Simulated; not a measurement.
# Pd5Cu15Ge2Zr2Se2, a composed functional: a self-consistent calculation at fixed positions

Program: an electronic-structure code (development build), plane waves with its own PAW datasets. The cell is a stack of two films. It was generated, and needn't be a real material.

## Input

Lengths are in Å, energies in eV and positions fractional. Keys for the starting density, mixing and convergence are left out.

```yaml
crystal:
  lattice:
    - [3.912151, -0.078976, -0.045239]
    - [-0.078976, 3.668372, -0.060103]
    - [-0.333249, -0.442748, 27.045534]
  atoms:
    - { symbol: Pd, position: [0.851075, 0.633333, 0.104731] }
    - { symbol: Pd, position: [0.914352, 0.648733, 0.232898] }
    - { symbol: Pd, position: [0.932444, 0.69246, 0.374785] }
    - { symbol: Pd, position: [0.925047, 0.706825, 0.507233] }
    - { symbol: Pd, position: [0.952919, 0.656519, 0.64418] }
    - { symbol: Cu, position: [0.413609, 0.640844, 0.053023] }
    - { symbol: Cu, position: [0.382452, 0.638937, 0.167573] }
    - { symbol: Cu, position: [0.473745, 0.619482, 0.310919] }
    - { symbol: Cu, position: [0.389091, 0.598515, 0.444696] }
    - { symbol: Cu, position: [0.334622, 0.590772, 0.577951] }
    - { symbol: Cu, position: [0.466475, 0.149199, 0.098504] }
    - { symbol: Cu, position: [0.380599, 0.125168, 0.236742] }
    - { symbol: Cu, position: [0.395267, 0.049306, 0.372733] }
    - { symbol: Cu, position: [0.384912, 0.134098, 0.514193] }
    - { symbol: Cu, position: [0.329166, 0.246511, 0.645895] }
    - { symbol: Cu, position: [0.89286, 0.133905, 0.026715] }
    - { symbol: Cu, position: [0.943257, 0.098964, 0.174235] }
    - { symbol: Cu, position: [0.878791, 0.14942, 0.300579] }
    - { symbol: Cu, position: [0.963612, 0.19032, 0.449559] }
    - { symbol: Cu, position: [0.893447, 0.120344, 0.575689] }
    - { symbol: Ge, position: [0.791515, 0.130013, 0.711504] }
    - { symbol: Ge, position: [0.245298, 0.586628, 0.723992] }
    - { symbol: Zr, position: [0.705854, 0.565264, 0.795682] }
    - { symbol: Zr, position: [0.244237, 0.077472, 0.939445] }
    - { symbol: Se, position: [0.716293, 0.601374, 0.91253] }
    - { symbol: Se, position: [0.265473, 0.026592, 0.834398] }
kpoints:
  mp_grid: { grid: [5, 5, 1], shift: [0.0, 0.0, 0.5] }
magnetization:
  spin_polarized: false
scf:
  occupations: { method: fermi_dirac }
  lower_state_search: "off"
hamiltonian:
  pseudopotentials: { kind: paw }
  xc: { exchange: b88, correlation: lyp }
basis:
  ecutwfc: 420
```

## Result

- Free energy: -162412.9290 eV per cell, -6246.6511 eV per atom (its zero depends on the PAW datasets)
- Energy extrapolated to zero smearing: -162412.7606 eV per cell
- Valence electrons: 459
- k-points at the start of the run: 13
- Spin: not polarised

Electrons near each atom are the smooth valence density's integral over a sphere (radii in Å: Pd 1.40, Cu 1.40, Ge 1.40, Zr 1.40, Se 1.40). The spheres may overlap, only waves up to 11 Å⁻¹ are summed, and the values aren't ionic charges.

| Atom | Electrons |
|---|---|
| Pd 1 | 17.69 |
| Pd 2 | 17.51 |
| Pd 3 | 17.51 |
| Pd 4 | 17.64 |
| Pd 5 | 17.74 |
| Cu 6 | 18.99 |
| Cu 7 | 18.73 |
| Cu 8 | 18.67 |
| Cu 9 | 18.74 |
| Cu 10 | 18.86 |
| Cu 11 | 19.05 |
| Cu 12 | 18.70 |
| Cu 13 | 18.87 |
| Cu 14 | 18.87 |
| Cu 15 | 19.14 |
| Cu 16 | 18.37 |
| Cu 17 | 18.86 |
| Cu 18 | 18.64 |
| Cu 19 | 18.86 |
| Cu 20 | 18.80 |
| Ge 21 | 13.20 |
| Ge 22 | 13.33 |
| Zr 23 | 10.05 |
| Zr 24 | 9.93 |
| Se 25 | 15.22 |
| Se 26 | 15.18 |

Long-wave Fourier components of the smooth valence density, as its integral over the cell times exp(-iG·r), in electrons:

| h k l | d, Å | Re | Im |
|---|---|---|---|
| 0 0 1 | 27.029 | -49.4 | -61.1 |
| 0 0 2 | 13.514 | 8.47 | -47.0 |
| 0 0 3 | 9.009 | -6.54 | -3.58 |
| 0 0 4 | 6.757 | -16.3 | -11.3 |
| 0 0 5 | 5.406 | -15.3 | -17.4 |
| 0 0 6 | 4.505 | -5.66 | -11.4 |
| 1 0 0 | 3.909 | 1.23 | -21.2 |
| 1 0 -1 | 3.882 | -27.9 | 13.1 |
| 0 0 7 | 3.861 | -20.4 | -17.1 |
| 1 0 1 | 3.855 | -8.73 | 35.1 |
| 1 0 -2 | 3.780 | 8.78 | 4.50 |
| 1 0 2 | 3.730 | -5.91 | -10.7 |
| 0 1 0 | 3.664 | 5.99 | -2.99 |
| 0 1 -1 | 3.648 | -4.45 | 20.5 |

This state isn't known to be the ground state.
